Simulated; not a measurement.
# Au2Yb2Sb2, PBE: a self-consistent calculation at fixed positions

Program: an electronic-structure code (development build), plane waves with its own PAW datasets. The cell is strained, with displaced atoms. It was generated, and needn't be a real material.

## Input

Lengths are in Å, energies in eV and positions fractional. Keys for the starting density, mixing and convergence are left out.

```yaml
crystal:
  lattice:
    - [4.716948, -0.086739, 0.170074]
    - [-2.433592, 3.948983, -0.030031]
    - [0.283453, 0.105858, 7.706002]
  atoms:
    - { symbol: Au, position: [0.293121, 0.628425, 0.023957] }
    - { symbol: Au, position: [0.678912, 0.369437, 0.575902] }
    - { symbol: Yb, position: [0.018034, 0.989814, 0.261706] }
    - { symbol: Yb, position: [0.961954, 0.946724, 0.754173] }
    - { symbol: Sb, position: [0.297229, 0.710224, 0.527618] }
    - { symbol: Sb, position: [0.661537, 0.328524, 0.941731] }
kpoints:
  mp_grid: { grid: [5, 5, 3], shift: [0.5, 0.0, 0.0] }
magnetization:
  spin_polarized: false
scf:
  occupations: { method: fermi_dirac }
  lower_state_search: "off"
hamiltonian:
  pseudopotentials: { kind: paw }
  xc: pbe
basis:
  ecutwfc: 420
```

## Result

- Free energy: -66860.4878 eV per cell, -11143.4146 eV per atom (its zero depends on the PAW datasets)
- Energy extrapolated to zero smearing: -66860.4190 eV per cell
- Valence electrons: 116
- k-points at the start of the run: 38
- Spin: not polarised

Electrons near each atom are the smooth valence density's integral over a sphere (radii in Å: Au 1.40, Yb 1.40, Sb 1.40). The spheres may overlap, only waves up to 11 Å⁻¹ are summed, and the values aren't ionic charges.

| Atom | Electrons |
|---|---|
| Au 1 | 17.93 |
| Au 2 | 18.16 |
| Yb 3 | 21.97 |
| Yb 4 | 22.28 |
| Sb 5 | 13.40 |
| Sb 6 | 13.33 |

Long-wave Fourier components of the smooth valence density, as the integral over the cell of the density times exp(-iG·r), in electrons:

| h k l | d, Å | Re | Im |
|---|---|---|---|
| 0 0 1 | 7.688 | 0.01 | 12.7 |
| 1 -1 0 | 4.101 | 10.2 | -10.1 |
| 1 0 0 | 3.961 | 18.2 | 0.23 |
| 0 1 0 | 3.902 | 9.19 | 8.30 |
| 0 0 2 | 3.844 | 2.28 | -8.38 |
| 1 -1 1 | 3.693 | 9.07 | 5.19 |
| 1 0 1 | 3.637 | -16.7 | -10.6 |
| 1 -1 -1 | 3.548 | -7.69 | 13.4 |
| 0 1 1 | 3.522 | -1.28 | -5.53 |
| 0 1 -1 | 3.438 | -6.38 | 5.98 |
| 1 0 -1 | 3.416 | 13.6 | -0.77 |
| 1 -1 2 | 2.875 | -48.2 | 14.0 |
| 1 0 2 | 2.872 | -45.3 | -2.97 |
| 0 1 2 | 2.780 | -43.6 | 8.25 |

This state isn't known to be the ground state.
